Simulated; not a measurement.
# BiAgCs2Br6, revPBE: a self-consistent calculation at fixed positions

Program: an electronic-structure code (development build), plane waves with its own PAW datasets. The cell is strained, with displaced atoms. It was generated, and needn't be a real material.

## Input

Lengths are in Å, energies in eV and positions fractional. Keys for the starting density, mixing and convergence are left out.

```yaml
crystal:
  lattice:
    - [-0.021872, 5.776764, 5.634328]
    - [5.490214, 0.054368, 5.558087]
    - [5.619446, 5.829756, -0.074864]
  atoms:
    - { symbol: Bi, position: [0.003783, 0.009874, 0.973205] }
    - { symbol: Ag, position: [0.503329, 0.527961, 0.499554] }
    - { symbol: Cs, position: [0.25679, 0.222538, 0.281898] }
    - { symbol: Cs, position: [0.697919, 0.759973, 0.78563] }
    - { symbol: Br, position: [0.213959, 0.718196, 0.297835] }
    - { symbol: Br, position: [0.204175, 0.773122, 0.742408] }
    - { symbol: Br, position: [0.728223, 0.227524, 0.776174] }
    - { symbol: Br, position: [0.708378, 0.236561, 0.264584] }
    - { symbol: Br, position: [0.294808, 0.217461, 0.716624] }
    - { symbol: Br, position: [0.780834, 0.693103, 0.226345] }
kpoints:
  mp_grid: { grid: [3, 3, 3], shift: [0.5, 0.5, 0.5] }
magnetization:
  spin_polarized: false
scf:
  occupations: { method: fermi_dirac }
  lower_state_search: "off"
hamiltonian:
  pseudopotentials: { kind: paw }
  xc: revpbe
basis:
  ecutwfc: 420
```

## Result

- Free energy: -48095.8123 eV per cell, -4809.5812 eV per atom (its zero depends on the PAW datasets)
- Energy extrapolated to zero smearing: -48095.8122 eV per cell
- Valence electrons: 94
- k-points at the start of the run: 14
- Spin: not polarised

Electrons near each atom are the smooth valence density's integral over a sphere (radii in Å: Bi 1.40, Ag 1.40, Cs 1.40, Br 1.40). The spheres may overlap, only waves up to 11 Å⁻¹ are summed, and the values aren't ionic charges.

| Atom | Electrons |
|---|---|
| Bi 1 | 12.62 |
| Ag 2 | 17.91 |
| Cs 3 | 6.69 |
| Cs 4 | 6.69 |
| Br 5 | 6.06 |
| Br 6 | 6.16 |
| Br 7 | 6.10 |
| Br 8 | 6.08 |
| Br 9 | 6.09 |
| Br 10 | 6.11 |

Long-wave Fourier components of the smooth valence density, as its integral over the cell times exp(-iG·r), in electrons:

| h k l | d, Å | Re | Im |
|---|---|---|---|
| 0 0 1 | 6.632 | -6.60 | 1.97 |
| 1 0 0 | 6.550 | -6.91 | 0.01 |
| 1 1 1 | 6.512 | -4.13 | 4.09 |
| 0 1 0 | 6.430 | -2.64 | 2.00 |
| 1 0 1 | 5.775 | 26.9 | 5.03 |
| 1 1 0 | 5.632 | 26.0 | -0.72 |
| 0 1 1 | 5.564 | 25.8 | 5.12 |
| 1 1 2 | 4.045 | 24.3 | 0.14 |
| 2 1 1 | 4.033 | 24.2 | 0.22 |
| 0 1 -1 | 4.031 | 25.3 | -6.88 |
| 1 0 -1 | 4.013 | 24.9 | 5.37 |
| 1 -1 0 | 3.969 | 24.0 | -3.45 |
| 1 2 1 | 3.906 | 25.1 | -8.01 |
| 1 0 2 | 3.489 | -4.65 | 2.23 |

This state isn't known to be the ground state.
